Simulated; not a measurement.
# Ga2Ta6, PBEsol: a self-consistent calculation at fixed positions

Program: an electronic-structure code (development build), plane waves with its own PAW datasets. The cell is a known structure type with other elements put in, at an estimated volume. It was generated, and needn't be a real material.

## Input

Lengths are in Å, energies in eV and positions fractional. Keys for the starting density, mixing and convergence are left out.

```yaml
crystal:
  lattice:
    - [5.119641, 0.0, 0.0]
    - [0.0, 5.119641, 0.0]
    - [0.0, 0.0, 5.119641]
  atoms:
    - { symbol: Ga, position: [0.0, 0.0, 0.0] }
    - { symbol: Ga, position: [0.5, 0.5, 0.5] }
    - { symbol: Ta, position: [0.25, 0.0, 0.5] }
    - { symbol: Ta, position: [0.5, 0.75, 0.0] }
    - { symbol: Ta, position: [0.75, 0.0, 0.5] }
    - { symbol: Ta, position: [0.5, 0.25, 0.0] }
    - { symbol: Ta, position: [0.0, 0.5, 0.75] }
    - { symbol: Ta, position: [0.0, 0.5, 0.25] }
kpoints:
  mp_grid: { grid: [4, 4, 4], shift: [0.0, 0.0, 0.0] }
magnetization:
  spin_polarized: false
scf:
  occupations: { method: gaussian, width: 0.1785 }
  lower_state_search: "off"
hamiltonian:
  pseudopotentials: { kind: paw }
  xc: pbesol
basis:
  ecutwfc: 420
```

## Result

- Free energy: -66326.4293 eV per cell, -8290.8037 eV per atom (its zero depends on the PAW datasets)
- Energy extrapolated to zero smearing: -66326.3648 eV per cell
- Valence electrons: 104
- k-points at the start of the run: 10
- Spin: not polarised

Electrons near each atom are the smooth valence density's integral over a sphere (radii in Å: Ga 1.40, Ta 1.40). The spheres may overlap, only waves up to 11 Å⁻¹ are summed, and the values aren't ionic charges.

| Atom | Electrons |
|---|---|
| Ga 1 | 12.46 |
| Ga 2 | 12.46 |
| Ta 3 | 11.42 |
| Ta 4 | 11.42 |
| Ta 5 | 11.42 |
| Ta 6 | 11.42 |
| Ta 7 | 11.42 |
| Ta 8 | 11.42 |

Long-wave Fourier components of the smooth valence density, as its integral over the cell times exp(-iG·r), in electrons:

| h k l | d, Å | Re | Im |
|---|---|---|---|
| 0 1 1 | 3.620 | 3.96 | 0.00 |
| 0 1 -1 | 3.620 | 3.96 | 0.00 |
| 1 0 1 | 3.620 | 3.96 | 0.00 |
| 1 0 -1 | 3.620 | 3.96 | 0.00 |
| 1 1 0 | 3.620 | 3.96 | 0.00 |
| 1 -1 0 | 3.620 | 3.96 | 0.00 |
| 0 0 2 | 2.560 | 27.3 | 0.00 |
| 0 2 0 | 2.560 | 27.3 | 0.00 |
| 2 0 0 | 2.560 | 27.3 | 0.00 |
| 0 1 2 | 2.290 | 17.6 | 0.00 |
| 0 1 -2 | 2.290 | 17.6 | 0.00 |
| 0 2 1 | 2.290 | -17.6 | 0.00 |
| 0 2 -1 | 2.290 | -17.6 | 0.00 |
| 1 0 2 | 2.290 | -17.6 | 0.00 |

This state isn't known to be the ground state.
